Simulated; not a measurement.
# RbSbSe2, a composed functional: a self-consistent calculation at fixed positions

Program: an electronic-structure code (development build), plane waves with its own PAW datasets. The cell is a known structure type with other elements put in, at an estimated volume, with no exact symmetry. It was generated, and needn't be a real material.

## Input

Lengths are in Å, energies in eV and positions fractional. Keys for the starting density, mixing and convergence are left out.

```yaml
crystal:
  lattice:
    - [4.20129326, -0.10653446, -0.02807111]
    - [-2.19290784, 3.71320577, 0.07456657]
    - [-2.18193059, 1.39906166, 7.77162652]
  atoms:
    - { symbol: Rb, position: [0.53791, 0.50695, 0.501642] }
    - { symbol: Sb, position: [0.968518, 0.957552, 0.004109] }
    - { symbol: Se, position: [0.204898, 0.784071, 0.689642] }
    - { symbol: Se, position: [0.822147, 0.332367, 0.250672] }
kpoints:
  mp_grid: { grid: [5, 5, 3], shift: [0.5, 0.5, 0.0] }
magnetization:
  spin_polarized: false
scf:
  occupations: { method: fermi_dirac }
  lower_state_search: "off"
hamiltonian:
  pseudopotentials: { kind: paw }
  xc:
    exchange: { pbe: { weight: 1.0, kappa: 0.915, mu: 0.2628 } }
    correlation: pbesol
basis:
  ecutwfc: 420
```

## Result

- Free energy: -20833.1774 eV per cell, -5208.2943 eV per atom (its zero depends on the PAW datasets)
- Energy extrapolated to zero smearing: -20833.1747 eV per cell
- Valence electrons: 56
- k-points at the start of the run: 38
- Spin: not polarised

Electrons near each atom are the smooth valence density's integral over a sphere (radii in Å: Rb 1.40, Sb 1.40, Se 1.40). The spheres may overlap, only waves up to 11 Å⁻¹ are summed, and the values aren't ionic charges.

| Atom | Electrons |
|---|---|
| Rb 1 | 7.68 |
| Sb 2 | 12.70 |
| Se 3 | 14.97 |
| Se 4 | 14.94 |

Long-wave Fourier components of the smooth valence density, as the integral over the cell of the density times exp(-iG·r), in electrons:

| h k l | d, Å | Re | Im |
|---|---|---|---|
| 0 0 1 | 7.734 | 0.07 | -1.25 |
| 0 0 2 | 3.867 | -5.88 | -9.20 |
| 1 -1 -1 | 3.690 | 4.39 | 0.51 |
| 0 1 0 | 3.593 | 1.08 | 4.12 |
| 1 0 0 | 3.525 | 13.4 | 2.31 |
| 0 1 1 | 3.519 | -7.62 | 6.07 |
| 1 -1 0 | 3.516 | -7.74 | -8.11 |
| 1 0 -1 | 3.401 | -8.16 | 7.24 |
| 1 -1 -2 | 3.171 | 35.8 | -3.04 |
| 0 1 -1 | 3.048 | 31.5 | -9.23 |
| 1 0 1 | 3.044 | 31.4 | 2.45 |
| 0 1 2 | 2.917 | 15.3 | 2.15 |
| 1 -1 1 | 2.865 | 12.0 | 3.77 |
| 1 0 -2 | 2.819 | 4.59 | 2.76 |

This state isn't known to be the ground state.
